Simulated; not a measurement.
# Hg24Sc8, a composed functional: a self-consistent calculation at fixed positions

Program: an electronic-structure code (development build), plane waves with its own PAW datasets. The cell is a slab in vacuum. It was generated, and needn't be a real material.

## Input

Lengths are in Å, energies in eV and positions fractional. Keys for the starting density, mixing and convergence are left out.

```yaml
crystal:
  lattice:
    - [7.817974, 0.0, 0.0]
    - [-2.345376, 5.742757, 0.0]
    - [0.0, 0.0, 22.931964]
  atoms:
    - { symbol: Hg, position: [0.903802, 0.706975, 0.024857] }
    - { symbol: Hg, position: [0.354978, 0.924775, 0.181214] }
    - { symbol: Hg, position: [0.806959, 0.150246, 0.332551] }
    - { symbol: Hg, position: [0.242644, 0.358217, 0.491184] }
    - { symbol: Hg, position: [0.318611, 0.906969, 0.050532] }
    - { symbol: Hg, position: [0.771379, 0.127933, 0.207522] }
    - { symbol: Hg, position: [0.209876, 0.342742, 0.359816] }
    - { symbol: Hg, position: [0.666993, 0.569932, 0.514922] }
    - { symbol: Hg, position: [0.630153, 0.313114, 0.105617] }
    - { symbol: Hg, position: [0.084448, 0.532687, 0.25915] }
    - { symbol: Hg, position: [0.534387, 0.740911, 0.414138] }
    - { symbol: Hg, position: [0.984334, 0.978829, 0.566386] }
    - { symbol: Hg, position: [0.316106, 0.419367, 0.049329] }
    - { symbol: Hg, position: [0.768034, 0.635134, 0.205697] }
    - { symbol: Hg, position: [0.215481, 0.838308, 0.361638] }
    - { symbol: Hg, position: [0.659305, 0.055798, 0.51686] }
    - { symbol: Hg, position: [0.9089, 0.206383, 0.027869] }
    - { symbol: Hg, position: [0.354143, 0.409281, 0.1799] }
    - { symbol: Hg, position: [0.810078, 0.639091, 0.33604] }
    - { symbol: Hg, position: [0.248616, 0.856937, 0.489941] }
    - { symbol: Hg, position: [0.040988, 0.011177, 0.129919] }
    - { symbol: Hg, position: [0.489088, 0.23238, 0.287054] }
    - { symbol: Hg, position: [0.93874, 0.452062, 0.437489] }
    - { symbol: Hg, position: [0.387602, 0.676468, 0.592689] }
    - { symbol: Sc, position: [0.623064, 0.810014, 0.103896] }
    - { symbol: Sc, position: [0.07579, 0.02157, 0.256524] }
    - { symbol: Sc, position: [0.521554, 0.259208, 0.410687] }
    - { symbol: Sc, position: [0.985532, 0.478071, 0.568301] }
    - { symbol: Sc, position: [0.039763, 0.517994, 0.128941] }
    - { symbol: Sc, position: [0.489052, 0.728697, 0.285708] }
    - { symbol: Sc, position: [0.932429, 0.955529, 0.442232] }
    - { symbol: Sc, position: [0.372732, 0.160318, 0.59186] }
kpoints:
  mp_grid: { grid: [3, 3, 1], shift: [0.0, 0.0, 0.0] }
magnetization:
  spin_polarized: false
scf:
  occupations: { method: cold, width: 0.0465 }
  lower_state_search: "off"
hamiltonian:
  pseudopotentials: { kind: paw }
  xc: { exchange: { slater: 0.82, pbe: 0.18 }, correlation: lyp }
basis:
  ecutwfc: 420
```

## Result

- Free energy: -340232.0592 eV per cell, -10632.2518 eV per atom (its zero depends on the PAW datasets)
- Energy extrapolated to zero smearing: -340232.0588 eV per cell
- Valence electrons: 568
- k-points at the start of the run: 5
- Spin: not polarised

Electrons near each atom are the smooth valence density's integral over a sphere (radii in Å: Hg 1.40, Sc 1.40). The spheres may overlap, only waves up to 11 Å⁻¹ are summed, and the values aren't ionic charges.

| Atom | Electrons |
|---|---|
| Hg 1 | 18.55 |
| Hg 2 | 18.71 |
| Hg 3 | 18.71 |
| Hg 4 | 18.73 |
| Hg 5 | 18.58 |
| Hg 6 | 18.71 |
| Hg 7 | 18.72 |
| Hg 8 | 18.68 |
| Hg 9 | 18.66 |
| Hg 10 | 18.72 |
| Hg 11 | 18.72 |
| Hg 12 | 18.68 |
| Hg 13 | 18.58 |
| Hg 14 | 18.72 |
| Hg 15 | 18.71 |
| Hg 16 | 18.67 |
| Hg 17 | 18.56 |
| Hg 18 | 18.70 |
| Hg 19 | 18.71 |
| Hg 20 | 18.72 |
| Hg 21 | 18.72 |
| Hg 22 | 18.72 |
| Hg 23 | 18.71 |
| Hg 24 | 18.61 |
| Sc 25 | 9.45 |
| Sc 26 | 9.53 |
| Sc 27 | 9.51 |
| Sc 28 | 9.38 |
| Sc 29 | 9.49 |
| Sc 30 | 9.49 |
| Sc 31 | 9.52 |
| Sc 32 | 9.38 |

Long-wave Fourier components of the smooth valence density, as its integral over the cell times exp(-iG·r), in electrons:

| h k l | d, Å | Re | Im |
|---|---|---|---|
| 0 0 1 | 22.932 | -91.8 | -255 |
| 0 0 2 | 11.466 | 76.5 | -60.8 |
| 0 0 3 | 7.644 | -35.0 | -20.6 |
| 1 0 0 | 7.238 | 10.8 | -15.0 |
| 1 0 1 | 6.902 | 19.0 | 3.24 |
| 1 0 -1 | 6.902 | 6.64 | 12.1 |
| 1 0 2 | 6.120 | -1.12 | -0.05 |
| 1 0 -2 | 6.120 | 24.5 | -21.1 |
| 0 1 0 | 5.743 | -6.35 | 2.37 |
| 0 0 4 | 5.733 | 20.6 | -70.4 |
| 1 -1 0 | 5.660 | -2.54 | 2.28 |
| 0 1 1 | 5.571 | -7.21 | -8.60 |
| 0 1 -1 | 5.571 | 20.4 | -26.2 |
| 1 -1 1 | 5.495 | -9.38 | -9.62 |

This state isn't known to be the ground state.
